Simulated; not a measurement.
# S4Ni2, HSE06: a self-consistent calculation at fixed positions

Program: an electronic-structure code (development build), plane waves with its own PAW datasets. The cell is a crystal's, with a point defect. It was generated, and needn't be a real material.

## Input

Lengths are in Å, energies in eV and positions fractional. Keys for the starting density, mixing and convergence are left out.

```yaml
crystal:
  lattice:
    - [4.551249, 0.040542, 0.050368]
    - [0.049487, 5.574543, -0.01446]
    - [0.038338, -0.009017, 3.528953]
  atoms:
    - { symbol: S, position: [0.963235, 0.00869, 0.99457] }
    - { symbol: Ni, position: [0.485447, 0.46516, 0.454847], spin: 2.0 }
    - { symbol: Ni, position: [0.204619, 0.362733, 0.032247], spin: 2.0 }
    - { symbol: S, position: [0.795133, 0.584853, 0.034111] }
    - { symbol: S, position: [0.661733, 0.134408, 0.519909] }
    - { symbol: S, position: [0.319538, 0.909656, 0.530648] }
kpoints:
  mp_grid: { grid: [4, 3, 5], shift: [0, 0, 0] }
magnetization:
  spin_polarized: true
scf:
  occupations: { method: fermi_dirac, width: 0.0243 }
hamiltonian:
  pseudopotentials: { kind: paw }
  xc: hse06
total_charge: -1
basis:
  ecutwfc: 420
```

## Result

- Free energy: -15270.7378 eV per cell, -2545.1230 eV per atom (its zero depends on the PAW datasets)
- Energy extrapolated to zero smearing: -15270.7370 eV per cell
- Valence electrons: 61
- k-points at the start of the run: 31
- Spin: collinear
- Total spin moment of the cell: about 0.9 μB

Electrons near each atom are the smooth valence density's integral over a sphere (radii in Å: S 1.32, Ni 1.38). The spheres may overlap, only waves up to 11 Å⁻¹ are summed, and the values aren't ionic charges. The spin moments are the program's own, from other spheres that don't overlap.

| Atom | Electrons | Spin moment, μB |
|---|---|---|
| S 1 | 5.58 | -0.16 |
| Ni 2 | 18.50 | 0.45 |
| Ni 3 | 18.02 | 0.86 |
| S 4 | 5.60 | -0.02 |
| S 5 | 5.92 | -0.03 |
| S 6 | 5.63 | -0.02 |

Long-wave Fourier components of the smooth valence density, as its integral over the cell times exp(-iG·r), in electrons:

| h k l | d, Å | Re | Im |
|---|---|---|---|
| 0 1 0 | 5.574 | -19.2 | -14.9 |
| 1 0 0 | 4.550 | -9.99 | -11.8 |
| 1 1 0 | 3.556 | 2.67 | 8.55 |
| 0 0 1 | 3.528 | 0.42 | -6.64 |
| 1 -1 0 | 3.494 | 20.5 | 6.84 |
| 0 1 -1 | 2.989 | 3.36 | -12.2 |
| 0 1 1 | 2.974 | -1.91 | 1.11 |
| 1 0 1 | 2.818 | 19.1 | -5.89 |
| 0 2 0 | 2.787 | 13.9 | 16.2 |
| 1 0 -1 | 2.759 | 23.3 | -10.9 |
| 1 1 1 | 2.522 | -20.7 | -0.18 |
| 1 -1 1 | 2.508 | 1.48 | 5.83 |
| 1 1 -1 | 2.488 | -24.5 | 1.08 |
| 1 -1 -1 | 2.458 | -1.44 | 16.4 |

This state isn't known to be the ground state.
